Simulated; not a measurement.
# H, PBE: a self-consistent calculation at fixed positions

Program: an electronic-structure code (development build), plane waves with its own PAW datasets. The system is an isolated atom, molecule or cluster in a periodic box.

## Input

Lengths are in Å, energies in eV and positions fractional. Keys for the starting density, mixing and convergence are left out.

```yaml
crystal:
  lattice:
    - [11.411344, 0.0, 0.0]
    - [0.0, 10.931248, 0.0]
    - [0.0, 0.0, 10.922216]
  atoms:
    - { symbol: H, position: [0.5, 0.5, 0.5], spin: 1.0 }
kpoints:
  mp_grid: { grid: [1, 1, 1], shift: [0.0, 0.0, 0.0] }
magnetization:
  spin_polarized: true
scf:
  occupations: { method: fermi_dirac, width: 0.0289 }
hamiltonian:
  pseudopotentials: { kind: paw }
  xc: pbe
basis:
  ecutwfc: 420
```

## Result

- Free energy: -13.6034 eV per cell, -13.6034 eV per atom (its zero depends on the PAW datasets)
- Energy extrapolated to zero smearing: -13.6034 eV per cell
- Valence electrons: 1
- k-points at the start of the run: 1
- Spin: collinear
- Total spin moment of the cell: about 1.0 μB

Electrons near each atom are the smooth valence density's integral over a sphere (radii in Å: H 0.66). The spheres may overlap, only waves up to 11 Å⁻¹ are summed, and the values aren't ionic charges. The spin moments are the program's own, from other spheres that don't overlap.

| Atom | Electrons | Spin moment, μB |
|---|---|---|
| H 1 | 0.45 | 1.00 |

Long-wave Fourier components of the smooth valence density, as its integral over the cell times exp(-iG·r), in electrons:

| h k l | d, Å | Re | Im |
|---|---|---|---|
| 1 0 0 | 11.411 | -0.95 | 0.00 |
| 0 1 0 | 10.931 | -0.95 | 0.00 |
| 0 0 1 | 10.922 | -0.95 | 0.00 |
| 1 1 0 | 7.894 | 0.91 | 0.00 |
| 1 -1 0 | 7.894 | 0.91 | 0.00 |
| 1 0 1 | 7.890 | 0.91 | 0.00 |
| 1 0 -1 | 7.890 | 0.91 | 0.00 |
| 0 1 1 | 7.726 | 0.91 | 0.00 |
| 0 1 -1 | 7.726 | 0.91 | 0.00 |
| 1 1 1 | 6.398 | -0.87 | 0.00 |
| 1 1 -1 | 6.398 | -0.87 | 0.00 |
| 1 -1 1 | 6.398 | -0.87 | 0.00 |
| 1 -1 -1 | 6.398 | -0.87 | 0.00 |
| 2 0 0 | 5.706 | 0.84 | 0.00 |

This state isn't known to be the ground state.
